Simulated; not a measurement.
# Sm3Pd3Tl3, a composed functional: a self-consistent calculation at fixed positions

Program: an electronic-structure code (development build), plane waves with its own PAW datasets. The cell is disordered. It was generated, and needn't be a real material.

## Input

Lengths are in Å, energies in eV and positions fractional. Keys for the starting density, mixing and convergence are left out.

```yaml
crystal:
  lattice:
    - [6.588698, -1.762968, 1.220259]
    - [-0.238499, 5.117884, -1.894455]
    - [0.822923, 4.552024, 5.276986]
  atoms:
    - { symbol: Sm, position: [0.981603, 0.34382, 0.209567] }
    - { symbol: Sm, position: [0.319585, 0.50927, 0.510757] }
    - { symbol: Sm, position: [0.942696, 0.884601, 0.83236] }
    - { symbol: Pd, position: [0.901277, 0.397687, 0.762476] }
    - { symbol: Tl, position: [0.397317, 0.55738, 0.909748] }
    - { symbol: Tl, position: [0.220383, 0.006161, 0.394989] }
    - { symbol: Tl, position: [0.540356, 0.120558, 0.683179] }
    - { symbol: Pd, position: [0.597697, 0.446838, 0.208891] }
    - { symbol: Pd, position: [0.584756, 0.005103, 0.107785] }
kpoints:
  mp_grid: { grid: [3, 4, 3], shift: [0.5, 0.5, 0.0] }
magnetization:
  spin_polarized: false
scf:
  occupations: { method: fermi_dirac }
  lower_state_search: "off"
hamiltonian:
  pseudopotentials: { kind: paw }
  xc: { exchange: slater, correlation: none }
basis:
  ecutwfc: 420
```

## Result

- Free energy: -76555.7545 eV per cell, -8506.1949 eV per atom (its zero depends on the PAW datasets)
- Energy extrapolated to zero smearing: -76554.5489 eV per cell
- Valence electrons: 141
- k-points at the start of the run: 18
- Spin: not polarised

Electrons near each atom are the smooth valence density's integral over a sphere (radii in Å: Sm 1.40, Pd 1.40, Tl 1.40). The spheres may overlap, only waves up to 11 Å⁻¹ are summed, and the values aren't ionic charges.

| Atom | Electrons |
|---|---|
| Sm 1 | 13.72 |
| Sm 2 | 13.83 |
| Sm 3 | 13.73 |
| Pd 4 | 17.29 |
| Tl 5 | 11.47 |
| Tl 6 | 11.49 |
| Tl 7 | 11.43 |
| Pd 8 | 17.34 |
| Pd 9 | 17.17 |

Long-wave Fourier components of the smooth valence density, as its integral over the cell times exp(-iG·r), in electrons:

| h k l | d, Å | Re | Im |
|---|---|---|---|
| 0 0 1 | 6.431 | 10.7 | -0.83 |
| 1 0 0 | 6.352 | -11.2 | 6.31 |
| 1 0 1 | 5.121 | -5.05 | 40.8 |
| 0 1 1 | 4.815 | -5.23 | 5.70 |
| 1 -1 0 | 4.797 | -12.7 | 5.40 |
| 0 1 0 | 4.721 | -13.1 | -19.3 |
| 1 -1 -1 | 4.362 | -2.00 | 11.8 |
| 1 0 -1 | 4.090 | -1.08 | 6.62 |
| 1 -1 1 | 3.477 | -5.41 | 2.77 |
| 1 1 1 | 3.465 | -17.5 | 1.46 |
| 0 1 2 | 3.338 | -6.86 | 18.3 |
| 2 -1 0 | 3.304 | 5.98 | -14.4 |
| 0 1 -1 | 3.245 | 9.64 | 2.46 |
| 1 1 0 | 3.230 | 6.26 | 0.54 |

This state isn't known to be the ground state.
